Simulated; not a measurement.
# CeBS2, LDA: a self-consistent calculation at fixed positions

Program: an electronic-structure code (development build), plane waves with its own PAW datasets. The cell is a known structure type with other elements put in, at an estimated volume. It was generated, and needn't be a real material.

## Input

Lengths are in Å, energies in eV and positions fractional. Keys for the starting density, mixing and convergence are left out.

```yaml
crystal:
  lattice:
    - [3.82092147, 0.0, 0.0]
    - [-1.91046023, 3.30901676, 0.0]
    - [0.0, -2.20600745, 6.49766787]
  atoms:
    - { symbol: Ce, position: [0.5, 0.0, 0.5] }
    - { symbol: B, position: [0.0, 0.0, 0.0] }
    - { symbol: S, position: [0.24146, 0.48292, 0.72438] }
    - { symbol: S, position: [0.75854, 0.51708, 0.27562] }
kpoints:
  mp_grid: { grid: [6, 6, 3], shift: [0.0, 0.0, 0.0] }
magnetization:
  spin_polarized: false
scf:
  occupations: { method: fermi_dirac }
  lower_state_search: "off"
hamiltonian:
  pseudopotentials: { kind: paw }
  xc: lda
basis:
  ecutwfc: 420
```

## Result

- Free energy: -8286.5628 eV per cell, -2071.6407 eV per atom (its zero depends on the PAW datasets)
- Energy extrapolated to zero smearing: -8286.4552 eV per cell
- Valence electrons: 27
- k-points at the start of the run: 34
- Spin: not polarised

Electrons near each atom are the smooth valence density's integral over a sphere (radii in Å: Ce 1.40, B 1.15, S 1.32). The spheres may overlap, only waves up to 11 Å⁻¹ are summed, and the values aren't ionic charges.

| Atom | Electrons |
|---|---|
| Ce 1 | 9.59 |
| B 2 | 1.89 |
| S 3 | 5.40 |
| S 4 | 5.40 |

Long-wave Fourier components of the smooth valence density, as its integral over the cell times exp(-iG·r), in electrons:

| h k l | d, Å | Re | Im |
|---|---|---|---|
| 0 0 1 | 6.498 | -8.72 | 0.00 |
| 0 1 -1 | 3.262 | -3.57 | 0.00 |
| 1 0 0 | 3.262 | -3.57 | 0.00 |
| 1 -1 0 | 3.262 | -3.57 | 0.00 |
| 0 0 2 | 3.249 | 0.97 | 0.00 |
| 1 0 -1 | 3.133 | 0.52 | 0.00 |
| 1 -1 1 | 3.133 | 0.52 | 0.00 |
| 0 1 0 | 3.133 | 0.52 | 0.00 |
| 0 1 -2 | 2.738 | 9.15 | 0.00 |
| 1 0 1 | 2.738 | 9.15 | 0.00 |
| 1 -1 -1 | 2.738 | 9.15 | 0.00 |
| 0 1 1 | 2.523 | -1.39 | 0.00 |
| 1 0 -2 | 2.523 | -1.39 | 0.00 |
| 1 -1 2 | 2.523 | -1.39 | 0.00 |

This state isn't known to be the ground state.
